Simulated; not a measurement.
# Sm2Co2AlC, PBE: a self-consistent calculation at fixed positions

Program: an electronic-structure code (development build), plane waves with its own PAW datasets. The cell is a known structure type with other elements put in, then strained and with its atoms displaced. It was generated, and needn't be a real material.

## Input

Lengths are in Å, energies in eV and positions fractional. Keys for the starting density, mixing and convergence are left out.

```yaml
crystal:
  lattice:
    - [-2.07408, 3.103917, 4.292879]
    - [4.069007, -0.119216, 0.045478]
    - [1.897517, 3.038035, -4.329757]
  atoms:
    - { symbol: Sm, position: [0.214292, 0.681886, 0.810151] }
    - { symbol: Sm, position: [0.788409, 0.311076, 0.187601] }
    - { symbol: Co, position: [0.289563, 0.018102, 0.293984] }
    - { symbol: Co, position: [0.68941, 0.9935, 0.680991] }
    - { symbol: Al, position: [0.503456, 0.501667, 0.513742] }
    - { symbol: C, position: [0.009772, 0.011571, 0.978014] }
kpoints:
  mp_grid: { grid: [4, 5, 4], shift: [0.5, 0.5, 0.5] }
magnetization:
  spin_polarized: false
scf:
  occupations: { method: fermi_dirac }
  lower_state_search: "off"
hamiltonian:
  pseudopotentials: { kind: paw }
  xc: pbe
basis:
  ecutwfc: 420
```

## Result

- Free energy: -27522.5717 eV per cell, -4587.0953 eV per atom (its zero depends on the PAW datasets)
- Energy extrapolated to zero smearing: -27521.7948 eV per cell
- Valence electrons: 73
- k-points at the start of the run: 40
- Spin: not polarised

Electrons near each atom are the smooth valence density's integral over a sphere (radii in Å: Sm 1.40, Co 1.39, Al 1.40, C 1.06). The spheres may overlap, only waves up to 11 Å⁻¹ are summed, and the values aren't ionic charges.

| Atom | Electrons |
|---|---|
| Sm 1 | 13.74 |
| Sm 2 | 13.69 |
| Co 3 | 17.14 |
| Co 4 | 17.17 |
| Al 5 | 2.48 |
| C 6 | 3.77 |

Long-wave Fourier components of the smooth valence density, as its integral over the cell times exp(-iG·r), in electrons:

| h k l | d, Å | Re | Im |
|---|---|---|---|
| 0 0 1 | 5.033 | 0.36 | -0.13 |
| 1 0 0 | 4.980 | -2.07 | -0.85 |
| 1 0 -1 | 4.333 | 15.1 | -0.61 |
| 0 1 0 | 3.710 | 21.3 | -1.38 |
| 1 -1 -1 | 3.648 | 24.9 | 0.38 |
| 1 -1 0 | 3.481 | -22.2 | -0.03 |
| 0 1 1 | 3.301 | -26.7 | -0.94 |
| 1 0 1 | 3.067 | 0.76 | -2.82 |
| 0 1 -1 | 2.748 | 7.01 | 0.48 |
| 2 -1 -1 | 2.681 | 11.6 | -1.41 |
| 1 1 0 | 2.641 | 5.41 | -0.39 |
| 1 0 -2 | 2.625 | -20.0 | 0.41 |
| 1 -1 -2 | 2.611 | 3.89 | -0.46 |
| 2 0 -1 | 2.602 | -15.8 | -0.58 |

This state isn't known to be the ground state.
